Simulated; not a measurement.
# Se4In2Tl2, r2SCAN: a self-consistent calculation at fixed positions

Program: an electronic-structure code (development build), plane waves with its own PAW datasets. The cell is strained, with displaced atoms. It was generated, and needn't be a real material.

## Input

Lengths are in Å, energies in eV and positions fractional. Keys for the starting density, mixing and convergence are left out.

```yaml
crystal:
  lattice:
    - [-3.976116, 4.106437, 3.361367]
    - [3.931521, -4.142252, 3.351051]
    - [4.025252, 4.191389, -3.403446]
  atoms:
    - { symbol: Se, position: [0.652132, 0.195336, 0.877307] }
    - { symbol: Se, position: [0.156313, 0.314306, 0.428028] }
    - { symbol: Se, position: [0.326672, 0.857591, 0.138817] }
    - { symbol: Se, position: [0.867993, 0.724512, 0.522082] }
    - { symbol: In, position: [0.264626, 0.256901, 0.023476] }
    - { symbol: In, position: [0.721891, 0.714237, 0.962153] }
    - { symbol: Tl, position: [0.72698, 0.219474, 0.508297] }
    - { symbol: Tl, position: [0.302332, 0.845377, 0.548277] }
kpoints:
  mp_grid: { grid: [4, 4, 3], shift: [0.5, 0.0, 0.5] }
magnetization:
  spin_polarized: false
scf:
  occupations: { method: fermi_dirac }
  lower_state_search: "off"
hamiltonian:
  pseudopotentials: { kind: paw }
  xc: r2scan
basis:
  ecutwfc: 500
```

## Result

- Free energy: -56053.4065 eV per cell, -7006.6758 eV per atom (its zero depends on the PAW datasets)
- Energy extrapolated to zero smearing: -56053.3901 eV per cell
- Valence electrons: 116
- k-points at the start of the run: 24
- Spin: not polarised

Electrons near each atom are the smooth valence density's integral over a sphere (radii in Å: Se 1.40, In 1.40, Tl 1.40). The spheres may overlap, only waves up to 11 Å⁻¹ are summed, and the values aren't ionic charges.

| Atom | Electrons |
|---|---|
| Se 1 | 15.23 |
| Se 2 | 14.89 |
| Se 3 | 15.01 |
| Se 4 | 14.97 |
| In 5 | 11.27 |
| In 6 | 11.24 |
| Tl 7 | 11.34 |
| Tl 8 | 11.54 |

Long-wave Fourier components of the smooth valence density, as the integral over the cell of the density times exp(-iG·r), in electrons:

| h k l | d, Å | Re | Im |
|---|---|---|---|
| 0 0 1 | 5.777 | -7.04 | -0.60 |
| 1 -1 0 | 5.708 | -10.1 | -9.10 |
| 0 1 -1 | 5.245 | 1.93 | -2.96 |
| 1 0 0 | 5.192 | -4.83 | -2.00 |
| 1 0 -1 | 5.164 | 1.08 | 3.36 |
| 0 1 0 | 5.097 | 10.4 | -3.12 |
| 1 -1 1 | 4.149 | 11.8 | -5.84 |
| 1 -1 -1 | 3.978 | -3.14 | 0.31 |
| 1 1 -1 | 3.356 | 14.9 | -9.04 |
| 0 1 -2 | 3.259 | -30.6 | 9.12 |
| 1 -2 1 | 3.218 | 35.9 | 10.7 |
| 1 0 1 | 3.217 | -41.1 | -3.75 |
| 2 -1 0 | 3.209 | 33.8 | 3.02 |
| 1 0 -2 | 3.197 | 25.6 | 2.60 |

This state isn't known to be the ground state.
